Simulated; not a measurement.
# Mg2Ni, PBE: a self-consistent calculation at fixed positions

Program: an electronic-structure code (development build), plane waves with its own PAW datasets. The cell is a crystal's, with a point defect. It was generated, and needn't be a real material.

## Input

Lengths are in Å, energies in eV and positions fractional. Keys for the starting density, mixing and convergence are left out.

```yaml
crystal:
  lattice:
    - [0.081571, 3.703439, 3.611727]
    - [3.582437, 0.082269, 3.611029]
    - [3.748185, 3.86849, -0.083479]
  atoms:
    - { symbol: Mg, position: [0.254629, 0.238813, 0.250574] }
    - { symbol: Mg, position: [0.74664, 0.743109, 0.729497] }
    - { symbol: Ni, position: [0.493271, 0.494541, 0.513816] }
kpoints:
  mp_grid: { grid: [4, 4, 4], shift: [0.0, 0.5, 0.5] }
magnetization:
  spin_polarized: false
scf:
  occupations: { method: fermi_dirac }
  lower_state_search: "off"
hamiltonian:
  pseudopotentials: { kind: paw }
  xc: pbe
basis:
  ecutwfc: 420
```

## Result

- Free energy: -9685.3263 eV per cell, -3228.4421 eV per atom (its zero depends on the PAW datasets)
- Energy extrapolated to zero smearing: -9685.2922 eV per cell
- Valence electrons: 38
- k-points at the start of the run: 32
- Spin: not polarised

Electrons near each atom are the smooth valence density's integral over a sphere (radii in Å: Mg 1.40, Ni 1.38). The spheres may overlap, only waves up to 11 Å⁻¹ are summed, and the values aren't ionic charges.

| Atom | Electrons |
|---|---|
| Mg 1 | 8.64 |
| Mg 2 | 8.64 |
| Ni 3 | 17.08 |

Long-wave Fourier components of the smooth valence density, as the integral over the cell of the density times exp(-iG·r), in electrons:

| h k l | d, Å | Re | Im |
|---|---|---|---|
| 0 0 1 | 4.399 | -16.7 | 1.31 |
| 1 1 1 | 4.268 | -14.3 | 0.32 |
| 1 0 0 | 4.147 | -15.8 | -0.65 |
| 0 1 0 | 4.143 | -15.1 | -0.51 |
| 1 0 1 | 3.738 | -0.33 | -1.57 |
| 1 1 0 | 3.652 | -0.41 | 0.33 |
| 0 1 1 | 3.618 | -0.26 | -2.59 |
| 1 1 2 | 2.691 | 25.8 | 1.11 |
| 0 1 -1 | 2.640 | 25.9 | 1.46 |
| 1 0 -1 | 2.599 | 25.7 | 0.74 |
| 2 1 1 | 2.585 | 25.5 | 1.86 |
| 1 2 1 | 2.542 | 25.3 | 2.53 |
| 1 -1 0 | 2.517 | 25.3 | -0.69 |
| 1 0 2 | 2.304 | -9.59 | 1.77 |

This state isn't known to be the ground state. Spin polarisation was switched off, and a magnetic state may lie much lower.
